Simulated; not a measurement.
# Ho4, a composed functional: a self-consistent calculation at fixed positions

Program: an electronic-structure code (development build), plane waves with its own PAW datasets. The cell is a known structure type with other elements put in, at an estimated volume. It was generated, and needn't be a real material.

## Input

Lengths are in Å, energies in eV and positions fractional. Keys for the starting density, mixing and convergence are left out.

```yaml
crystal:
  lattice:
    - [1.710431, 2.962551, 0.0]
    - [-1.710431, 2.962551, 0.0]
    - [0.0, 0.0, 11.077921]
  atoms:
    - { symbol: Ho, position: [0.0, 0.0, 0.0] }
    - { symbol: Ho, position: [0.0, 0.0, 0.5] }
    - { symbol: Ho, position: [0.33333, 0.33334, 0.75] }
    - { symbol: Ho, position: [0.66666, 0.66667, 0.25] }
kpoints:
  mp_grid: { grid: [6, 6, 2], shift: [0.0, 0.0, 0.5] }
magnetization:
  spin_polarized: false
scf:
  occupations: { method: cold, width: 0.0203 }
hamiltonian:
  pseudopotentials: { kind: paw }
  xc: { exchange: r2scan, correlation: pbe }
basis:
  ecutwfc: 500
```

## Result

- Free energy: -45302.5633 eV per cell, -11325.6408 eV per atom (its zero depends on the PAW datasets)
- Energy extrapolated to zero smearing: -45302.5630 eV per cell
- Valence electrons: 84
- k-points at the start of the run: 36 (the crystal's symmetry wasn't imposed)
- Spin: not polarised

Electrons near each atom are the smooth valence density's integral over a sphere (radii in Å: Ho 1.40). The spheres may overlap, only waves up to 11 Å⁻¹ are summed, and the values aren't ionic charges.

| Atom | Electrons |
|---|---|
| Ho 1 | 18.97 |
| Ho 2 | 18.97 |
| Ho 3 | 18.97 |
| Ho 4 | 18.97 |

Long-wave Fourier components of the smooth valence density, as its integral over the cell times exp(-iG·r), in electrons:

| h k l | d, Å | Re | Im |
|---|---|---|---|
| 0 0 2 | 5.539 | 0.03 | 0.00 |
| 0 1 0 | 2.963 | 13.3 | 0.00 |
| 1 0 0 | 2.963 | 13.3 | 0.00 |
| 1 1 0 | 2.963 | 13.3 | 0.00 |
| 0 1 1 | 2.862 | 22.5 | 0.00 |
| 0 1 -1 | 2.862 | -22.5 | 0.00 |
| 1 0 1 | 2.862 | 22.5 | 0.00 |
| 1 0 -1 | 2.862 | -22.5 | 0.00 |
| 1 1 1 | 2.862 | -22.5 | 0.00 |
| 1 1 -1 | 2.862 | 22.5 | 0.00 |
| 0 0 4 | 2.769 | 50.9 | 0.00 |
| 0 1 2 | 2.612 | 36.6 | 0.00 |
| 0 1 -2 | 2.612 | 36.6 | 0.00 |
| 1 0 2 | 2.612 | 36.6 | 0.00 |

This state isn't known to be the ground state.
